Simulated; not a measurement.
# Be4Se4I4, PBE: a self-consistent calculation at fixed positions

Program: an electronic-structure code (development build), plane waves with its own PAW datasets. The cell is a known structure type with other elements put in, then strained and with its atoms displaced. It was generated, and needn't be a real material.

## Input

Lengths are in Å, energies in eV and positions fractional. Keys for the starting density, mixing and convergence are left out.

```yaml
crystal:
  lattice:
    - [-0.126315, 5.017973, 5.04525]
    - [4.911546, 0.060137, 4.858798]
    - [5.144069, 5.064045, -0.172387]
  atoms:
    - { symbol: Be, position: [0.393478, 0.398897, 0.412804] }
    - { symbol: Be, position: [0.799437, 0.388103, 0.414034] }
    - { symbol: Be, position: [0.41038, 0.403596, 0.787138] }
    - { symbol: Be, position: [0.391128, 0.803067, 0.393112] }
    - { symbol: Se, position: [0.614765, 0.629786, 0.614031] }
    - { symbol: Se, position: [0.115255, 0.61718, 0.632589] }
    - { symbol: Se, position: [0.625215, 0.621863, 0.129892] }
    - { symbol: Se, position: [0.606538, 0.134717, 0.632597] }
    - { symbol: I, position: [0.134399, 0.119828, 0.134141] }
    - { symbol: I, position: [0.622834, 0.14385, 0.125234] }
    - { symbol: I, position: [0.128338, 0.118114, 0.625727] }
    - { symbol: I, position: [0.116082, 0.619608, 0.13478] }
kpoints:
  mp_grid: { grid: [3, 3, 3], shift: [0.5, 0.5, 0.0] }
magnetization:
  spin_polarized: false
scf:
  occupations: { method: fermi_dirac }
  lower_state_search: "off"
hamiltonian:
  pseudopotentials: { kind: paw }
  xc: pbe
basis:
  ecutwfc: 420
```

## Result

- Free energy: -52299.5780 eV per cell, -4358.2982 eV per atom (its zero depends on the PAW datasets)
- Energy extrapolated to zero smearing: -52299.4320 eV per cell
- Valence electrons: 140
- k-points at the start of the run: 14
- Spin: not polarised

Electrons near each atom are the smooth valence density's integral over a sphere (radii in Å: Be 1.31, Se 1.40, I 1.40). The spheres may overlap, only waves up to 11 Å⁻¹ are summed, and the values aren't ionic charges.

| Atom | Electrons |
|---|---|
| Be 1 | 1.96 |
| Be 2 | 1.92 |
| Be 3 | 2.05 |
| Be 4 | 1.90 |
| Se 5 | 15.10 |
| Se 6 | 15.00 |
| Se 7 | 14.99 |
| Se 8 | 15.14 |
| I 9 | 15.05 |
| I 10 | 15.03 |
| I 11 | 15.04 |
| I 12 | 15.03 |

Long-wave Fourier components of the smooth valence density, as its integral over the cell times exp(-iG·r), in electrons:

| h k l | d, Å | Re | Im |
|---|---|---|---|
| 0 0 1 | 5.997 | -4.10 | -2.54 |
| 1 0 0 | 5.925 | -4.17 | -3.09 |
| 1 1 1 | 5.733 | -3.47 | 1.95 |
| 0 1 0 | 5.642 | -4.38 | -3.11 |
| 0 1 1 | 5.080 | 1.85 | 0.01 |
| 1 1 0 | 5.029 | 0.36 | -0.16 |
| 1 0 1 | 5.010 | 2.93 | 0.18 |
| 1 0 -1 | 3.708 | 0.35 | 1.79 |
| 1 1 2 | 3.606 | 0.67 | -1.98 |
| 2 1 1 | 3.556 | 0.63 | 1.50 |
| 0 1 -1 | 3.542 | 0.17 | -2.08 |
| 1 -1 0 | 3.530 | 0.44 | -4.95 |
| 1 2 1 | 3.454 | 0.04 | -0.76 |
| 0 1 2 | 3.136 | -0.66 | 2.39 |

This state isn't known to be the ground state.
